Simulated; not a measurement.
# Ru4Tb2Si4, a composed functional: a self-consistent calculation at fixed positions

Program: an electronic-structure code (development build), plane waves with its own PAW datasets. The cell is strained, with displaced atoms. It was generated, and needn't be a real material.

## Input

Lengths are in Å, energies in eV and positions fractional. Keys for the starting density, mixing and convergence are left out.

```yaml
crystal:
  lattice:
    - [-2.050992, 2.094461, 4.846616]
    - [4.136318, -0.021894, 0.024412]
    - [2.007203, 6.249077, -4.850733]
  atoms:
    - { symbol: Ru, position: [0.167257, 0.299302, 0.63211] }
    - { symbol: Ru, position: [0.639021, 0.248388, 0.152142] }
    - { symbol: Ru, position: [0.324125, 0.669246, 0.878361] }
    - { symbol: Ru, position: [0.893507, 0.762907, 0.389047] }
    - { symbol: Tb, position: [0.964323, 0.972822, 0.995564] }
    - { symbol: Tb, position: [0.458991, 0.948624, 0.497642] }
    - { symbol: Si, position: [0.03773, 0.326195, 0.296006] }
    - { symbol: Si, position: [0.547491, 0.352307, 0.798322] }
    - { symbol: Si, position: [0.454391, 0.621834, 0.186464] }
    - { symbol: Si, position: [0.957751, 0.675685, 0.692302] }
kpoints:
  mp_grid: { grid: [4, 5, 3], shift: [0.5, 0.0, 0.0] }
magnetization:
  spin_polarized: false
scf:
  occupations: { method: fermi_dirac }
  lower_state_search: "off"
hamiltonian:
  pseudopotentials: { kind: paw }
  xc: { exchange: pbe, correlation: lda }
basis:
  ecutwfc: 420
```

## Result

- Free energy: -46342.8751 eV per cell, -4634.2875 eV per atom (its zero depends on the PAW datasets)
- Energy extrapolated to zero smearing: -46342.4229 eV per cell
- Valence electrons: 118
- k-points at the start of the run: 30
- Spin: not polarised

Electrons near each atom are the smooth valence density's integral over a sphere (radii in Å: Ru 1.40, Tb 1.40, Si 1.40). The spheres may overlap, only waves up to 11 Å⁻¹ are summed, and the values aren't ionic charges.

| Atom | Electrons |
|---|---|
| Ru 1 | 15.66 |
| Ru 2 | 15.61 |
| Ru 3 | 15.59 |
| Ru 4 | 15.55 |
| Tb 5 | 16.91 |
| Tb 6 | 16.96 |
| Si 7 | 4.28 |
| Si 8 | 4.02 |
| Si 9 | 4.00 |
| Si 10 | 4.18 |

Long-wave Fourier components of the smooth valence density, as its integral over the cell times exp(-iG·r), in electrons:

| h k l | d, Å | Re | Im |
|---|---|---|---|
| 0 0 1 | 7.669 | -1.96 | -0.18 |
| 1 0 0 | 5.115 | 2.74 | -5.45 |
| 1 0 -1 | 4.860 | -22.2 | 4.49 |
| 0 0 2 | 3.835 | 19.1 | 1.23 |
| 1 0 1 | 3.832 | 29.9 | 6.75 |
| 0 1 0 | 3.822 | 14.0 | 5.52 |
| 1 -1 -1 | 3.790 | 24.5 | -0.46 |
| 1 -1 0 | 3.647 | 0.94 | 3.69 |
| 0 1 1 | 3.632 | -3.57 | -9.50 |
| 1 0 -2 | 3.525 | 1.80 | -6.96 |
| 0 1 -1 | 3.242 | -0.68 | 3.64 |
| 1 -1 -2 | 3.193 | 2.45 | 0.31 |
| 1 -1 1 | 2.953 | -10.5 | 6.17 |
| 0 1 2 | 2.922 | -9.62 | 12.1 |

This state isn't known to be the ground state.
